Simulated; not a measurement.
# O8Cd2Ag4Ge2, r2SCAN: a self-consistent calculation at fixed positions

Program: an electronic-structure code (development build), plane waves with its own PAW datasets. The cell is a known structure type with other elements put in, at an estimated volume. It was generated, and needn't be a real material.

## Input

Lengths are in Å, energies in eV and positions fractional. Keys for the starting density, mixing and convergence are left out.

```yaml
crystal:
  lattice:
    - [7.310158, 0.0, 0.0]
    - [0.0, 5.754438, 0.0]
    - [0.024222, 0.0, 5.642253]
  atoms:
    - { symbol: O, position: [0.265, 0.773, 0.337] }
    - { symbol: O, position: [0.765, 0.227, 0.837] }
    - { symbol: Cd, position: [0.014, 0.189, 0.004] }
    - { symbol: Cd, position: [0.514, 0.811, 0.504] }
    - { symbol: O, position: [0.737, 0.647, 0.427] }
    - { symbol: O, position: [0.237, 0.353, 0.927] }
    - { symbol: O, position: [0.537, 0.109, 0.391] }
    - { symbol: O, position: [0.037, 0.891, 0.891] }
    - { symbol: Ag, position: [0.75, 0.698, 0.0] }
    - { symbol: Ag, position: [0.25, 0.302, 0.5] }
    - { symbol: Ge, position: [0.261, 0.684, 0.001] }
    - { symbol: Ge, position: [0.761, 0.316, 0.501] }
    - { symbol: O, position: [0.927, 0.167, 0.334] }
    - { symbol: O, position: [0.427, 0.833, 0.834] }
    - { symbol: Ag, position: [0.501, 0.199, 0.012] }
    - { symbol: Ag, position: [0.001, 0.801, 0.512] }
kpoints:
  mp_grid: { grid: [3, 3, 3], shift: [0.0, 0.5, 0.5] }
magnetization:
  spin_polarized: false
scf:
  occupations: { method: gaussian, width: 0.2907 }
  lower_state_search: "off"
hamiltonian:
  pseudopotentials: { kind: paw }
  xc: r2scan
basis:
  ecutwfc: 500
```

## Result

- Free energy: -60094.7008 eV per cell, -3755.9188 eV per atom (its zero depends on the PAW datasets)
- Energy extrapolated to zero smearing: -60094.6815 eV per cell
- Valence electrons: 192
- k-points at the start of the run: 10
- Spin: not polarised

Electrons near each atom are the smooth valence density's integral over a sphere (radii in Å: O 0.95, Cd 1.40, Ag 1.40, Ge 1.40). The spheres may overlap, only waves up to 11 Å⁻¹ are summed, and the values aren't ionic charges.

| Atom | Electrons |
|---|---|
| O 1 | 5.63 |
| O 2 | 5.63 |
| Cd 3 | 19.70 |
| Cd 4 | 19.70 |
| O 5 | 5.70 |
| O 6 | 5.70 |
| O 7 | 5.72 |
| O 8 | 5.72 |
| Ag 9 | 17.79 |
| Ag 10 | 17.79 |
| Ge 11 | 13.51 |
| Ge 12 | 13.51 |
| O 13 | 5.76 |
| O 14 | 5.76 |
| Ag 15 | 18.08 |
| Ag 16 | 18.08 |

Long-wave Fourier components of the smooth valence density, as its integral over the cell times exp(-iG·r), in electrons:

| h k l | d, Å | Re | Im |
|---|---|---|---|
| 0 1 0 | 5.754 | 12.4 | 0.00 |
| 1 1 0 | 4.522 | -3.62 | -5.41 |
| 1 -1 0 | 4.522 | 3.62 | 5.41 |
| 1 0 1 | 4.476 | 5.50 | -1.23 |
| 1 0 -1 | 4.457 | 3.39 | -3.41 |
| 0 1 1 | 4.029 | -2.29 | -12.4 |
| 0 1 -1 | 4.029 | 2.29 | -12.4 |
| 2 0 0 | 3.655 | 4.41 | 0.94 |
| 1 1 1 | 3.533 | 5.15 | 3.03 |
| 1 -1 1 | 3.533 | 5.15 | 3.03 |
| 1 1 -1 | 3.524 | 6.71 | 0.67 |
| 1 -1 -1 | 3.524 | 6.71 | 0.67 |
| 2 1 0 | 3.085 | 47.5 | -1.37 |
| 2 -1 0 | 3.085 | 47.5 | -1.37 |

This state isn't known to be the ground state.
